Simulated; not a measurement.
# Ce4Ru2B6, a composed functional: a self-consistent calculation at fixed positions

Program: an electronic-structure code (development build), plane waves with its own PAW datasets. The cell is a known structure type with other elements put in, at an estimated volume. It was generated, and needn't be a real material.

## Input

Lengths are in Å, energies in eV and positions fractional. Keys for the starting density, mixing and convergence are left out.

```yaml
crystal:
  lattice:
    - [7.418841, 0.0, 0.0]
    - [-3.70942, 6.424905, 0.0]
    - [0.0, 0.0, 3.842161]
  atoms:
    - { symbol: Ce, position: [0.0, 0.0, 0.0] }
    - { symbol: Ce, position: [0.5, 0.0, 0.0] }
    - { symbol: Ce, position: [0.5, 0.5, 0.0] }
    - { symbol: Ce, position: [0.0, 0.5, 0.0] }
    - { symbol: Ru, position: [0.3333, 0.6667, 0.5] }
    - { symbol: Ru, position: [0.6666, 0.3333, 0.5] }
    - { symbol: B, position: [0.1702, 0.3403, 0.5] }
    - { symbol: B, position: [0.8299, 0.1702, 0.5] }
    - { symbol: B, position: [0.6597, 0.8299, 0.5] }
    - { symbol: B, position: [0.8298, 0.6597, 0.5] }
    - { symbol: B, position: [0.1701, 0.8298, 0.5] }
    - { symbol: B, position: [0.3403, 0.1701, 0.5] }
kpoints:
  mp_grid: { grid: [3, 3, 5], shift: [0.0, 0.0, 0.5] }
magnetization:
  spin_polarized: false
scf:
  occupations: { method: gaussian, width: 0.1232 }
  lower_state_search: standard
hamiltonian:
  pseudopotentials: { kind: paw }
  xc: { exchange: r2scan, correlation: pbe }
basis:
  ecutwfc: 500
```

## Result

- Free energy: -39077.9387 eV per cell, -3256.4949 eV per atom (its zero depends on the PAW datasets)
- Energy extrapolated to zero smearing: -39077.8857 eV per cell
- Valence electrons: 98
- k-points at the start of the run: 15
- Spin: not polarised

Electrons near each atom are the smooth valence density's integral over a sphere (radii in Å: Ce 1.40, Ru 1.40, B 1.15). The spheres may overlap, only waves up to 11 Å⁻¹ are summed, and the values aren't ionic charges.

| Atom | Electrons |
|---|---|
| Ce 1 | 9.29 |
| Ce 2 | 9.48 |
| Ce 3 | 9.48 |
| Ce 4 | 9.48 |
| Ru 5 | 15.74 |
| Ru 6 | 15.74 |
| B 7 | 2.74 |
| B 8 | 2.74 |
| B 9 | 2.74 |
| B 10 | 2.74 |
| B 11 | 2.74 |
| B 12 | 2.74 |

Long-wave Fourier components of the smooth valence density, as its integral over the cell times exp(-iG·r), in electrons:

| h k l | d, Å | Re | Im |
|---|---|---|---|
| 1 0 0 | 6.425 | -12.1 | 0.00 |
| 0 1 0 | 6.425 | -12.1 | 0.00 |
| 1 -1 0 | 6.425 | -12.1 | 0.00 |
| 0 0 1 | 3.842 | -8.88 | 0.00 |
| 1 1 0 | 3.709 | 19.1 | 0.01 |
| 2 -1 0 | 3.709 | 19.1 | 0.01 |
| 1 -2 0 | 3.709 | 19.1 | 0.01 |
| 1 0 1 | 3.297 | 9.21 | 0.00 |
| 1 0 -1 | 3.297 | 9.21 | 0.00 |
| 0 1 1 | 3.297 | 9.21 | 0.00 |
| 0 1 -1 | 3.297 | 9.21 | 0.00 |
| 1 -1 1 | 3.297 | 9.21 | 0.00 |
| 1 -1 -1 | 3.297 | 9.21 | 0.00 |
| 2 0 0 | 3.212 | 5.24 | -0.01 |

This state isn't known to be the ground state.
